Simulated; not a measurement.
# Tl2Cl6V2, PBEsol: a self-consistent calculation at fixed positions

Program: an electronic-structure code (development build), plane waves with its own PAW datasets. The cell is a known structure type with other elements put in, at an estimated volume. It was generated, and needn't be a real material.

## Input

Lengths are in Å, energies in eV and positions fractional. Keys for the starting density, mixing and convergence are left out.

```yaml
crystal:
  lattice:
    - [6.83608472, 0.0, 0.0]
    - [-3.41804286, 5.92022815, 0.0]
    - [0.0, 0.0, 5.80257699]
  atoms:
    - { symbol: Tl, position: [0.3333, 0.6667, 0.75] }
    - { symbol: Tl, position: [0.6666, 0.3333, 0.25] }
    - { symbol: Cl, position: [0.164, 0.328, 0.25] }
    - { symbol: Cl, position: [0.836, 0.164, 0.75] }
    - { symbol: Cl, position: [0.672, 0.836, 0.25] }
    - { symbol: Cl, position: [0.836, 0.672, 0.75] }
    - { symbol: Cl, position: [0.164, 0.836, 0.25] }
    - { symbol: Cl, position: [0.328, 0.164, 0.75] }
    - { symbol: V, position: [0.0, 0.0, 0.0] }
    - { symbol: V, position: [0.0, 0.0, 0.5] }
kpoints:
  mp_grid: { grid: [3, 3, 3], shift: [0.0, 0.0, 0.0] }
magnetization:
  spin_polarized: false
scf:
  occupations: { method: fermi_dirac, width: 0.0266 }
  lower_state_search: "off"
hamiltonian:
  pseudopotentials: { kind: paw }
  xc: pbesol
basis:
  ecutwfc: 420
```

## Result

- Free energy: -34735.5597 eV per cell, -3473.5560 eV per atom (its zero depends on the PAW datasets)
- Energy extrapolated to zero smearing: -34735.5149 eV per cell
- Valence electrons: 94
- k-points at the start of the run: 8
- Spin: not polarised

Electrons near each atom are the smooth valence density's integral over a sphere (radii in Å: Tl 1.40, Cl 1.28, V 1.40). The spheres may overlap, only waves up to 11 Å⁻¹ are summed, and the values aren't ionic charges.

| Atom | Electrons |
|---|---|
| Tl 1 | 11.08 |
| Tl 2 | 11.08 |
| Cl 3 | 6.24 |
| Cl 4 | 6.24 |
| Cl 5 | 6.24 |
| Cl 6 | 6.24 |
| Cl 7 | 6.24 |
| Cl 8 | 6.24 |
| V 9 | 12.26 |
| V 10 | 12.26 |

Long-wave Fourier components of the smooth valence density, as its integral over the cell times exp(-iG·r), in electrons:

| h k l | d, Å | Re | Im |
|---|---|---|---|
| 0 1 0 | 5.920 | 18.5 | 0.00 |
| 1 -1 0 | 5.920 | 18.5 | 0.00 |
| 1 0 0 | 5.920 | 18.5 | 0.00 |
| 0 1 1 | 4.144 | -7.44 | 0.00 |
| 0 1 -1 | 4.144 | 7.44 | 0.00 |
| 1 -1 1 | 4.144 | -7.44 | 0.00 |
| 1 -1 -1 | 4.144 | 7.44 | 0.00 |
| 1 0 1 | 4.144 | 7.44 | 0.00 |
| 1 0 -1 | 4.144 | -7.44 | 0.00 |
| 1 1 0 | 3.418 | 25.4 | 0.00 |
| 1 -2 0 | 3.418 | 25.4 | 0.00 |
| 2 -1 0 | 3.418 | 25.4 | 0.01 |
| 0 2 0 | 2.960 | -0.47 | 0.00 |
| 2 -2 0 | 2.960 | -0.47 | 0.00 |

This state isn't known to be the ground state.
